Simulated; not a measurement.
# Nd2Mg2O2, PBE0: a self-consistent calculation at fixed positions

Program: an electronic-structure code (development build), plane waves with its own PAW datasets. The cell is a known structure type with other elements put in, at an estimated volume. It was generated, and needn't be a real material.

## Input

Lengths are in Å, energies in eV and positions fractional. Keys for the starting density, mixing and convergence are left out.

```yaml
crystal:
  lattice:
    - [3.655819, 0.0, 0.0]
    - [0.0, 3.655819, 0.0]
    - [0.0, 0.0, 7.017851]
  atoms:
    - { symbol: Nd, position: [0.0, 0.5, 0.1789], spin: 3.0 }
    - { symbol: Nd, position: [0.5, 0.0, 0.8211], spin: -3.0 }
    - { symbol: Mg, position: [0.0, 0.5, 0.6183], spin: 0.0 }
    - { symbol: Mg, position: [0.5, 0.0, 0.3817], spin: 0.0 }
    - { symbol: O, position: [0.0, 0.0, 0.0], spin: 0.0 }
    - { symbol: O, position: [0.5, 0.5, 0.0], spin: 0.0 }
kpoints:
  mp_grid: { grid: [5, 5, 3], shift: [0, 0, 0] }
magnetization:
  spin_polarized: true
scf:
  occupations: { method: gaussian, width: 0.0195 }
hamiltonian:
  pseudopotentials: { kind: paw }
  xc: pbe0
basis:
  ecutwfc: 420
```

## Result

- Free energy: -19650.0425 eV per cell, -3275.0071 eV per atom (its zero depends on the PAW datasets)
- Energy extrapolated to zero smearing: -19650.0425 eV per cell
- Valence electrons: 60
- k-points at the start of the run: 12
- Spin: collinear
- Total spin moment of the cell: about 0.0 μB

Electrons near each atom are the smooth valence density's integral over a sphere (radii in Å: Nd 1.40, Mg 1.40, O 0.95). The spheres may overlap, only waves up to 11 Å⁻¹ are summed, and the values aren't ionic charges. The spin moments are the program's own, from other spheres that don't overlap.

| Atom | Electrons | Spin moment, μB |
|---|---|---|
| Nd 1 | 11.91 | 2.88 |
| Nd 2 | 11.91 | -2.87 |
| Mg 3 | 9.19 | -0.03 |
| Mg 4 | 9.19 | 0.05 |
| O 5 | 5.85 | 0.00 |
| O 6 | 5.85 | 0.00 |

Long-wave Fourier components of the smooth valence density, as its integral over the cell times exp(-iG·r), in electrons:

| h k l | d, Å | Re | Im |
|---|---|---|---|
| 0 0 1 | 7.018 | 8.16 | 0.00 |
| 0 0 2 | 3.509 | 1.49 | 0.00 |
| 0 1 1 | 3.242 | 0.00 | 3.03 |
| 0 1 -1 | 3.242 | 0.00 | -3.03 |
| 1 0 1 | 3.242 | 0.00 | -3.05 |
| 1 0 -1 | 3.242 | 0.00 | 3.05 |
| 1 1 0 | 2.585 | -15.5 | 0.00 |
| 1 -1 0 | 2.585 | -15.5 | 0.00 |
| 0 1 2 | 2.531 | 0.00 | 21.1 |
| 0 1 -2 | 2.531 | 0.00 | -21.1 |
| 1 0 2 | 2.531 | -0.01 | -21.1 |
| 1 0 -2 | 2.531 | -0.01 | 21.1 |
| 1 1 1 | 2.426 | 12.9 | 0.00 |
| 1 1 -1 | 2.426 | 12.9 | 0.00 |

This state isn't known to be the ground state. A hybrid can settle in a wrong state on a partly filled d or f shell, so these values are doubtful.
